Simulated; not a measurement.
# Cu2Ir4S8, PBE +U: a self-consistent calculation at fixed positions

Program: an electronic-structure code (development build), plane waves with its own PAW datasets. The cell is a known structure type with other elements put in, then strained and with its atoms displaced. It was generated, and needn't be a real material.

## Input

Lengths are in Å, energies in eV and positions fractional. Keys for the starting density, mixing and convergence are left out.

```yaml
crystal:
  lattice:
    - [-0.028193, 4.821544, 4.772887]
    - [4.77918, -0.04788, 4.792575]
    - [4.820388, 4.88244, -0.089088]
  atoms:
    - { symbol: Cu, position: [0.004723, 0.996556, 0.00025], spin: 1.0 }
    - { symbol: Cu, position: [0.24682, 0.24789, 0.252851], spin: 1.0 }
    - { symbol: Ir, position: [0.620511, 0.630534, 0.624712], spin: 1.0 }
    - { symbol: Ir, position: [0.103708, 0.630171, 0.633842], spin: 1.0 }
    - { symbol: Ir, position: [0.621913, 0.636614, 0.121103], spin: 1.0 }
    - { symbol: Ir, position: [0.61831, 0.131175, 0.626701], spin: 1.0 }
    - { symbol: S, position: [0.375574, 0.381187, 0.405573] }
    - { symbol: S, position: [0.401155, 0.885036, 0.869118] }
    - { symbol: S, position: [0.401224, 0.380018, 0.833399] }
    - { symbol: S, position: [0.868463, 0.39985, 0.875671] }
    - { symbol: S, position: [0.852767, 0.375394, 0.388951] }
    - { symbol: S, position: [0.85711, 0.879092, 0.876519] }
    - { symbol: S, position: [0.393116, 0.846978, 0.372149] }
    - { symbol: S, position: [0.853491, 0.870311, 0.407972] }
kpoints:
  mp_grid: { grid: [3, 3, 3], shift: [0.0, 0.0, 0.0] }
magnetization:
  spin_polarized: true
scf:
  occupations: { method: fermi_dirac }
hamiltonian:
  pseudopotentials: { kind: paw }
  xc: pbe
  hubbard:
    sites: [{ species: Cu, l: d, u_eff: 4.67 }]
    projectors: all-electron-ortho-atomic
total_charge: -2
basis:
  ecutwfc: 420
```

## Result

- Free energy: -68185.0892 eV per cell, -4870.3635 eV per atom (its zero depends on the PAW datasets)
- Energy extrapolated to zero smearing: -68185.0869 eV per cell
- Valence electrons: 156
- k-points at the start of the run: 14
- Spin: collinear, with every site's spin moment under 0.01 μB

Electrons near each atom are the smooth valence density's integral over a sphere (radii in Å: Cu 1.40, Ir 1.40, S 1.32). The spheres may overlap, only waves up to 11 Å⁻¹ are summed, and the values aren't ionic charges.

| Atom | Electrons |
|---|---|
| Cu 1 | 19.14 |
| Cu 2 | 18.99 |
| Ir 3 | 16.51 |
| Ir 4 | 16.50 |
| Ir 5 | 16.56 |
| Ir 6 | 16.79 |
| S 7 | 5.80 |
| S 8 | 5.87 |
| S 9 | 5.89 |
| S 10 | 5.83 |
| S 11 | 5.77 |
| S 12 | 5.83 |
| S 13 | 5.82 |
| S 14 | 5.86 |

Long-wave Fourier components of the smooth valence density, as its integral over the cell times exp(-iG·r), in electrons:

| h k l | d, Å | Re | Im |
|---|---|---|---|
| 0 0 1 | 5.661 | -4.84 | 6.36 |
| 0 1 0 | 5.596 | -2.83 | 5.44 |
| 1 0 0 | 5.567 | -5.07 | 5.82 |
| 1 1 1 | 5.524 | -5.97 | -5.83 |
| 1 0 1 | 4.875 | -0.41 | -0.65 |
| 1 1 0 | 4.826 | -2.92 | -0.73 |
| 0 1 1 | 4.814 | 1.67 | 0.57 |
| 0 1 -1 | 3.469 | 31.2 | 2.67 |
| 1 0 -1 | 3.433 | 31.5 | -0.14 |
| 1 1 2 | 3.429 | 31.3 | -0.25 |
| 1 -1 0 | 3.421 | 31.1 | -1.09 |
| 2 1 1 | 3.392 | 31.3 | -1.76 |
| 1 2 1 | 3.384 | 30.9 | 0.77 |
| 1 0 2 | 2.958 | 27.8 | 28.8 |

This state isn't known to be the ground state.
